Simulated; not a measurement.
# ZnFO6Sr2, r2SCAN: a self-consistent calculation at fixed positions

Program: an electronic-structure code (development build), plane waves with its own PAW datasets. The cell is a known structure type with other elements put in, at an estimated volume. It was generated, and needn't be a real material.

## Input

Lengths are in Å, energies in eV and positions fractional. Keys for the starting density, mixing and convergence are left out.

```yaml
crystal:
  lattice:
    - [0.0, 3.9802, 3.9802]
    - [3.9802, 0.0, 3.9802]
    - [3.9802, 3.9802, 0.0]
  atoms:
    - { symbol: Zn, position: [0.5, 0.5, 0.5] }
    - { symbol: F, position: [0.0, 0.0, 0.0] }
    - { symbol: O, position: [0.725, 0.275, 0.275] }
    - { symbol: O, position: [0.275, 0.725, 0.275] }
    - { symbol: O, position: [0.275, 0.725, 0.725] }
    - { symbol: O, position: [0.725, 0.275, 0.725] }
    - { symbol: O, position: [0.275, 0.275, 0.725] }
    - { symbol: O, position: [0.725, 0.725, 0.275] }
    - { symbol: Sr, position: [0.25, 0.25, 0.25] }
    - { symbol: Sr, position: [0.75, 0.75, 0.75] }
kpoints:
  mp_grid: { grid: [4, 4, 4], shift: [0.0, 0.0, 0.0] }
magnetization:
  spin_polarized: false
scf:
  occupations: { method: tetrahedron }
  lower_state_search: "off"
hamiltonian:
  pseudopotentials: { kind: paw }
  xc: r2scan
basis:
  ecutwfc: 500
```

## Result

- Free energy: -14647.0147 eV per cell, -1464.7015 eV per atom (its zero depends on the PAW datasets)
- Valence electrons: 75
- k-points at the start of the run: 8
- Spin: not polarised

Electrons near each atom are the smooth valence density's integral over a sphere (radii in Å: Zn 1.40, F 0.96, O 0.95, Sr 1.40). The spheres may overlap, only waves up to 11 Å⁻¹ are summed, and the values aren't ionic charges.

| Atom | Electrons |
|---|---|
| Zn 1 | 14.13 |
| F 2 | 6.45 |
| O 3 | 5.51 |
| O 4 | 5.51 |
| O 5 | 5.51 |
| O 6 | 5.51 |
| O 7 | 5.51 |
| O 8 | 5.51 |
| Sr 9 | 7.96 |
| Sr 10 | 7.96 |

Long-wave Fourier components of the smooth valence density, as its integral over the cell times exp(-iG·r), in electrons:

| h k l | d, Å | Re | Im |
|---|---|---|---|
| 0 1 0 | 4.596 | -8.57 | 0.00 |
| 1 0 0 | 4.596 | -8.57 | 0.00 |
| 0 0 1 | 4.596 | -8.57 | 0.00 |
| 1 1 1 | 4.596 | -8.57 | 0.00 |
| 1 1 0 | 3.980 | 13.9 | 0.00 |
| 0 1 1 | 3.980 | 13.9 | 0.00 |
| 1 0 1 | 3.980 | 13.9 | 0.00 |
| 1 -1 0 | 2.814 | 13.9 | 0.00 |
| 0 1 -1 | 2.814 | 13.9 | 0.00 |
| 1 0 -1 | 2.814 | 13.9 | 0.00 |
| 1 2 1 | 2.814 | 13.9 | 0.00 |
| 2 1 1 | 2.814 | 13.9 | 0.00 |
| 1 1 2 | 2.814 | 13.9 | 0.00 |
| 1 2 0 | 2.400 | -1.45 | 0.00 |

This state isn't known to be the ground state.
